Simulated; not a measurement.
# P4, PBE: a self-consistent calculation at fixed positions

Program: an electronic-structure code (development build), plane waves with its own PAW datasets. The cell is a known structure type with other elements put in, at an estimated volume. It was generated, and needn't be a real material.

## Input

Lengths are in Å, energies in eV and positions fractional. Keys for the starting density, mixing and convergence are left out.

```yaml
crystal:
  lattice:
    - [4.424536, 0.0, 0.0]
    - [0.0, 4.424536, 0.0]
    - [0.0, 0.0, 3.061125]
  atoms:
    - { symbol: P, position: [0.0, 0.0, 0.0] }
    - { symbol: P, position: [0.5, 0.5, 0.0] }
    - { symbol: P, position: [0.0, 0.5, 0.625] }
    - { symbol: P, position: [0.5, 0.0, 0.375] }
kpoints:
  mp_grid: { grid: [4, 4, 6], shift: [0.0, 0.0, 0.5] }
magnetization:
  spin_polarized: false
scf:
  occupations: { method: fermi_dirac }
  lower_state_search: "off"
hamiltonian:
  pseudopotentials: { kind: paw }
  xc: pbe
basis:
  ecutwfc: 420
```

## Result

- Free energy: -3020.4350 eV per cell, -755.1088 eV per atom (its zero depends on the PAW datasets)
- Energy extrapolated to zero smearing: -3020.4055 eV per cell
- Valence electrons: 20
- k-points at the start of the run: 18
- Spin: not polarised

Electrons near each atom are the smooth valence density's integral over a sphere (radii in Å: P 1.39). The spheres may overlap, only waves up to 11 Å⁻¹ are summed, and the values aren't ionic charges.

| Atom | Electrons |
|---|---|
| P 1 | 4.46 |
| P 2 | 4.46 |
| P 3 | 4.45 |
| P 4 | 4.45 |

Long-wave Fourier components of the smooth valence density, as its integral over the cell times exp(-iG·r), in electrons:

| h k l | d, Å | Re | Im |
|---|---|---|---|
| 0 0 1 | 3.061 | 1.05 | 0.00 |
| 0 1 1 | 2.517 | 0.00 | -1.47 |
| 0 1 -1 | 2.517 | 0.00 | 1.47 |
| 1 0 1 | 2.517 | 0.00 | 1.47 |
| 1 0 -1 | 2.517 | 0.00 | -1.47 |
| 0 2 0 | 2.212 | 2.41 | 0.00 |
| 2 0 0 | 2.212 | 2.41 | 0.00 |
| 1 1 1 | 2.188 | 1.95 | 0.00 |
| 1 1 -1 | 2.188 | 1.95 | 0.00 |
| 1 -1 1 | 2.188 | 1.95 | 0.00 |
| 1 -1 -1 | 2.188 | 1.95 | 0.00 |
| 0 2 1 | 1.793 | -0.03 | 0.00 |
| 0 2 -1 | 1.793 | -0.03 | 0.00 |
| 2 0 1 | 1.793 | -0.03 | 0.00 |

This state isn't known to be the ground state.
